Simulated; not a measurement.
# K4U2Te6, r2SCAN: a self-consistent calculation at fixed positions

Program: an electronic-structure code (development build), plane waves with its own PAW datasets. The cell matches entry 1521990 of the Crystallography Open Database, at 1.040 times its volume per atom.

## Input

Lengths are in Å, energies in eV and positions fractional. Keys for the starting density, mixing and convergence are left out.

```yaml
crystal:
  lattice:
    - [4.05481329, 7.02982565, 0.0]
    - [4.05481329, -7.02982565, 0.0]
    - [2.73717754, 0.0, -8.18292031]
  atoms:
    - { symbol: K, position: [0.5, 0.5, 0.0] }
    - { symbol: U, position: [0.1681, 0.8319, 0.0] }
    - { symbol: U, position: [0.8319, 0.1681, 0.0] }
    - { symbol: K, position: [0.0, 0.0, 0.5] }
    - { symbol: K, position: [0.3455, 0.6545, 0.5] }
    - { symbol: K, position: [0.6545, 0.3455, 0.5] }
    - { symbol: Te, position: [0.57343, 0.94093, 0.78385] }
    - { symbol: Te, position: [0.05907, 0.42657, 0.21615] }
    - { symbol: Te, position: [0.42657, 0.05907, 0.21615] }
    - { symbol: Te, position: [0.94093, 0.57343, 0.78385] }
    - { symbol: Te, position: [0.20549, 0.20549, 0.78807] }
    - { symbol: Te, position: [0.79451, 0.79451, 0.21193] }
kpoints:
  mp_grid: { grid: [3, 3, 3], shift: [0.5, 0.5, 0.5] }
magnetization:
  spin_polarized: false
scf:
  occupations: { method: fermi_dirac, width: 0.0226 }
  lower_state_search: standard
hamiltonian:
  pseudopotentials: { kind: paw }
  xc: r2scan
basis:
  ecutwfc: 500
```

## Result

- Free energy: -76349.6490 eV per cell, -6362.4707 eV per atom (its zero depends on the PAW datasets)
- Energy extrapolated to zero smearing: -76349.6232 eV per cell
- Valence electrons: 160
- k-points at the start of the run: 10
- Spin: not polarised

Electrons near each atom are the smooth valence density's integral over a sphere (radii in Å: K 1.40, U 1.40, Te 1.40). The spheres may overlap, only waves up to 11 Å⁻¹ are summed, and the values aren't ionic charges.

| Atom | Electrons |
|---|---|
| K 1 | 7.85 |
| U 2 | 10.74 |
| U 3 | 10.74 |
| K 4 | 7.82 |
| K 5 | 7.82 |
| K 6 | 7.82 |
| Te 7 | 14.21 |
| Te 8 | 14.21 |
| Te 9 | 14.21 |
| Te 10 | 14.21 |
| Te 11 | 14.22 |
| Te 12 | 14.22 |

Long-wave Fourier components of the smooth valence density, as the integral over the cell of the density times exp(-iG·r), in electrons:

| h k l | d, Å | Re | Im |
|---|---|---|---|
| 0 0 1 | 8.183 | 27.5 | 0.00 |
| 1 -1 0 | 7.030 | -11.8 | 0.00 |
| 1 0 0 | 6.747 | 11.3 | 0.00 |
| 0 1 0 | 6.747 | 11.3 | 0.00 |
| 0 1 1 | 6.106 | 10.0 | 0.00 |
| 1 0 1 | 6.106 | 10.0 | 0.00 |
| 1 -1 -1 | 5.332 | -6.22 | 0.00 |
| 1 -1 1 | 5.332 | -6.22 | 0.00 |
| 0 1 -1 | 4.614 | 1.06 | 0.00 |
| 1 0 -1 | 4.614 | 1.06 | 0.00 |
| 0 0 2 | 4.091 | -22.9 | 0.00 |
| 0 1 2 | 4.031 | -3.30 | 0.00 |
| 1 0 2 | 4.031 | -3.30 | 0.00 |
| 1 1 1 | 4.003 | -3.36 | 0.00 |

This state isn't known to be the ground state.
